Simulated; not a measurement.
# Hg2Rh4Ir8, r2SCAN: a self-consistent calculation at fixed positions

Program: an electronic-structure code (development build), plane waves with its own PAW datasets. The cell is a known structure type with other elements put in, at an estimated volume. It was generated, and needn't be a real material.

## Input

Lengths are in Å, energies in eV and positions fractional. Keys for the starting density, mixing and convergence are left out.

```yaml
crystal:
  lattice:
    - [0.0, 4.85147801, 4.85147801]
    - [4.85147801, 0.0, 4.85147801]
    - [4.85147801, 4.85147801, 0.0]
  atoms:
    - { symbol: Hg, position: [0.0, 0.0, 0.0] }
    - { symbol: Hg, position: [0.25, 0.25, 0.25] }
    - { symbol: Rh, position: [0.625, 0.625, 0.625] }
    - { symbol: Rh, position: [0.125, 0.625, 0.625] }
    - { symbol: Rh, position: [0.625, 0.625, 0.125] }
    - { symbol: Rh, position: [0.625, 0.125, 0.625] }
    - { symbol: Ir, position: [0.3912, 0.3912, 0.3912] }
    - { symbol: Ir, position: [0.4236, 0.8588, 0.8588] }
    - { symbol: Ir, position: [0.3912, 0.3912, 0.8264] }
    - { symbol: Ir, position: [0.8588, 0.4236, 0.8588] }
    - { symbol: Ir, position: [0.8264, 0.3912, 0.3912] }
    - { symbol: Ir, position: [0.8588, 0.8588, 0.8588] }
    - { symbol: Ir, position: [0.3912, 0.8264, 0.3912] }
    - { symbol: Ir, position: [0.8588, 0.8588, 0.4236] }
kpoints:
  mp_grid: { grid: [3, 3, 3], shift: [0.0, 0.0, 0.0] }
magnetization:
  spin_polarized: false
scf:
  occupations: { method: fermi_dirac }
  lower_state_search: "off"
hamiltonian:
  pseudopotentials: { kind: paw }
  xc: r2scan
basis:
  ecutwfc: 500
```

## Result

- Free energy: -148875.7596 eV per cell, -10633.9828 eV per atom (its zero depends on the PAW datasets)
- Energy extrapolated to zero smearing: -148875.5231 eV per cell
- Valence electrons: 244
- k-points at the start of the run: 4
- Spin: not polarised

Electrons near each atom are the smooth valence density's integral over a sphere (radii in Å: Hg 1.40, Rh 1.40, Ir 1.40). The spheres may overlap, only waves up to 11 Å⁻¹ are summed, and the values aren't ionic charges.

| Atom | Electrons |
|---|---|
| Hg 1 | 19.41 |
| Hg 2 | 19.41 |
| Rh 3 | 17.79 |
| Rh 4 | 17.79 |
| Rh 5 | 17.79 |
| Rh 6 | 17.79 |
| Ir 7 | 16.65 |
| Ir 8 | 16.65 |
| Ir 9 | 16.65 |
| Ir 10 | 16.65 |
| Ir 11 | 16.65 |
| Ir 12 | 16.65 |
| Ir 13 | 16.65 |
| Ir 14 | 16.65 |

Long-wave Fourier components of the smooth valence density, as its integral over the cell times exp(-iG·r), in electrons:

| h k l | d, Å | Re | Im |
|---|---|---|---|
| 0 1 0 | 5.602 | -15.9 | 15.9 |
| 1 0 0 | 5.602 | -15.9 | 15.9 |
| 1 1 1 | 5.602 | -15.9 | -15.9 |
| 0 0 1 | 5.602 | -15.9 | 15.9 |
| 1 1 2 | 3.430 | 31.2 | 0.00 |
| 1 2 1 | 3.430 | 31.2 | 0.00 |
| 1 -1 0 | 3.430 | 31.2 | 0.00 |
| 2 1 1 | 3.430 | 31.2 | 0.00 |
| 0 1 -1 | 3.430 | 31.2 | 0.00 |
| 1 0 -1 | 3.430 | 31.2 | 0.00 |
| 0 1 2 | 2.926 | 24.0 | 24.0 |
| 0 2 1 | 2.926 | 24.0 | 24.0 |
| 1 0 2 | 2.926 | 24.0 | 24.0 |
| 1 1 -1 | 2.926 | 24.0 | -24.0 |

This state isn't known to be the ground state.
